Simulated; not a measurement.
# Ho2S4INa, PBE: a self-consistent calculation at fixed positions

Program: an electronic-structure code (development build), plane waves with its own PAW datasets. The cell is a crystal's, with a point defect. It was generated, and needn't be a real material.

## Input

Lengths are in Å, energies in eV and positions fractional. Keys for the starting density, mixing and convergence are left out.

```yaml
crystal:
  lattice:
    - [6.106419, 3.523395, -0.003185]
    - [-2.032841, 3.518836, -0.005812]
    - [0.00088, -2.3566, 6.804317]
  atoms:
    - { symbol: Ho, position: [0.984206, 0.011701, 0.994389] }
    - { symbol: Ho, position: [0.498357, 0.487451, 0.010278] }
    - { symbol: S, position: [0.12594, 0.382382, 0.763097] }
    - { symbol: S, position: [0.626475, 0.881395, 0.770946] }
    - { symbol: S, position: [0.370771, 0.117076, 0.245792] }
    - { symbol: S, position: [0.87148, 0.653977, 0.227305] }
    - { symbol: I, position: [0.241727, 0.754773, 0.505542] }
    - { symbol: Na, position: [0.756267, 0.279642, 0.520974] }
kpoints:
  mp_grid: { grid: [3, 5, 3], shift: [0.5, 0.5, 0.5] }
magnetization:
  spin_polarized: false
scf:
  occupations: { method: fermi_dirac }
  lower_state_search: "off"
hamiltonian:
  pseudopotentials: { kind: paw }
  xc: pbe
basis:
  ecutwfc: 420
```

## Result

- Free energy: -35250.2292 eV per cell, -4406.2787 eV per atom (its zero depends on the PAW datasets)
- Energy extrapolated to zero smearing: -35249.5139 eV per cell
- Valence electrons: 92
- k-points at the start of the run: 23
- Spin: not polarised

Electrons near each atom are the smooth valence density's integral over a sphere (radii in Å: Ho 1.40, S 1.32, I 1.40, Na 1.40). The spheres may overlap, only waves up to 11 Å⁻¹ are summed, and the values aren't ionic charges.

| Atom | Electrons |
|---|---|
| Ho 1 | 18.89 |
| Ho 2 | 18.87 |
| S 3 | 5.28 |
| S 4 | 5.32 |
| S 5 | 5.25 |
| S 6 | 5.31 |
| I 7 | 14.92 |
| Na 8 | 8.23 |

Long-wave Fourier components of the smooth valence density, as its integral over the cell times exp(-iG·r), in electrons:

| h k l | d, Å | Re | Im |
|---|---|---|---|
| 1 0 0 | 6.946 | 1.04 | -5.08 |
| 0 0 1 | 6.801 | 16.3 | 1.04 |
| 1 0 -1 | 5.337 | -0.19 | 6.50 |
| 1 0 1 | 4.490 | -1.49 | 9.26 |
| 0 1 -1 | 3.897 | -0.11 | -7.60 |
| 0 1 0 | 3.891 | -0.32 | 3.19 |
| 2 0 0 | 3.473 | 10.7 | 2.61 |
| 1 1 -1 | 3.470 | 9.98 | 2.29 |
| 1 -1 0 | 3.469 | 11.6 | -0.34 |
| 0 0 2 | 3.400 | 34.4 | -3.17 |
| 2 0 -1 | 3.333 | 33.9 | 5.14 |
| 1 -1 1 | 3.331 | 34.0 | 1.04 |
| 1 1 0 | 3.324 | 34.0 | 0.95 |
| 1 0 -2 | 3.284 | -0.34 | -4.84 |

This state isn't known to be the ground state.
